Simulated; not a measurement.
# Ho2Te6, PBE: a self-consistent calculation at fixed positions

Program: an electronic-structure code (development build), plane waves with its own PAW datasets. The cell is disordered. It was generated, and needn't be a real material.

## Input

Lengths are in Å, energies in eV and positions fractional. Keys for the starting density, mixing and convergence are left out.

```yaml
crystal:
  lattice:
    - [5.733669, 0.592675, 0.662771]
    - [-0.96642, 6.868165, 1.347006]
    - [0.31575, 0.910647, 6.721957]
  atoms:
    - { symbol: Ho, position: [0.382329, 0.381546, 0.763195] }
    - { symbol: Ho, position: [0.799948, 0.71002, 0.315878] }
    - { symbol: Te, position: [0.609945, 0.225363, 0.353884] }
    - { symbol: Te, position: [0.844375, 0.152051, 0.937332] }
    - { symbol: Te, position: [0.327903, 0.565165, 0.161122] }
    - { symbol: Te, position: [0.076084, 0.191498, 0.486393] }
    - { symbol: Te, position: [0.96267, 0.759188, 0.754201] }
    - { symbol: Te, position: [0.315033, 0.976685, 0.195787] }
kpoints:
  mp_grid: { grid: [3, 3, 3], shift: [0.5, 0.5, 0.0] }
magnetization:
  spin_polarized: false
scf:
  occupations: { method: fermi_dirac }
  lower_state_search: "off"
hamiltonian:
  pseudopotentials: { kind: paw }
  xc: pbe
basis:
  ecutwfc: 420
```

## Result

- Free energy: -64516.6914 eV per cell, -8064.5864 eV per atom (its zero depends on the PAW datasets)
- Energy extrapolated to zero smearing: -64515.9495 eV per cell
- Valence electrons: 138
- k-points at the start of the run: 14
- Spin: not polarised

Electrons near each atom are the smooth valence density's integral over a sphere (radii in Å: Ho 1.40, Te 1.40). The spheres may overlap, only waves up to 11 Å⁻¹ are summed, and the values aren't ionic charges.

| Atom | Electrons |
|---|---|
| Ho 1 | 18.84 |
| Ho 2 | 18.84 |
| Te 3 | 14.10 |
| Te 4 | 14.07 |
| Te 5 | 14.11 |
| Te 6 | 14.06 |
| Te 7 | 14.02 |
| Te 8 | 14.10 |

Long-wave Fourier components of the smooth valence density, as its integral over the cell times exp(-iG·r), in electrons:

| h k l | d, Å | Re | Im |
|---|---|---|---|
| 0 1 0 | 6.693 | -1.18 | -11.3 |
| 0 0 1 | 6.337 | -2.84 | -16.3 |
| 1 0 0 | 5.700 | 2.84 | -2.54 |
| 0 1 1 | 5.578 | 13.3 | -3.25 |
| 1 0 1 | 4.696 | -1.45 | 7.48 |
| 1 -1 0 | 4.504 | 24.4 | -7.58 |
| 1 1 1 | 4.211 | -5.45 | 16.0 |
| 1 1 0 | 4.191 | 5.88 | 23.6 |
| 0 1 -1 | 4.006 | -12.7 | 13.4 |
| 1 0 -1 | 3.892 | -10.7 | -18.4 |
| 1 -1 -1 | 3.795 | -6.63 | -3.14 |
| 1 -1 1 | 3.559 | -17.1 | 27.4 |
| 0 2 1 | 3.450 | -2.66 | -4.99 |
| 0 2 0 | 3.347 | -25.8 | -15.3 |

This state isn't known to be the ground state.
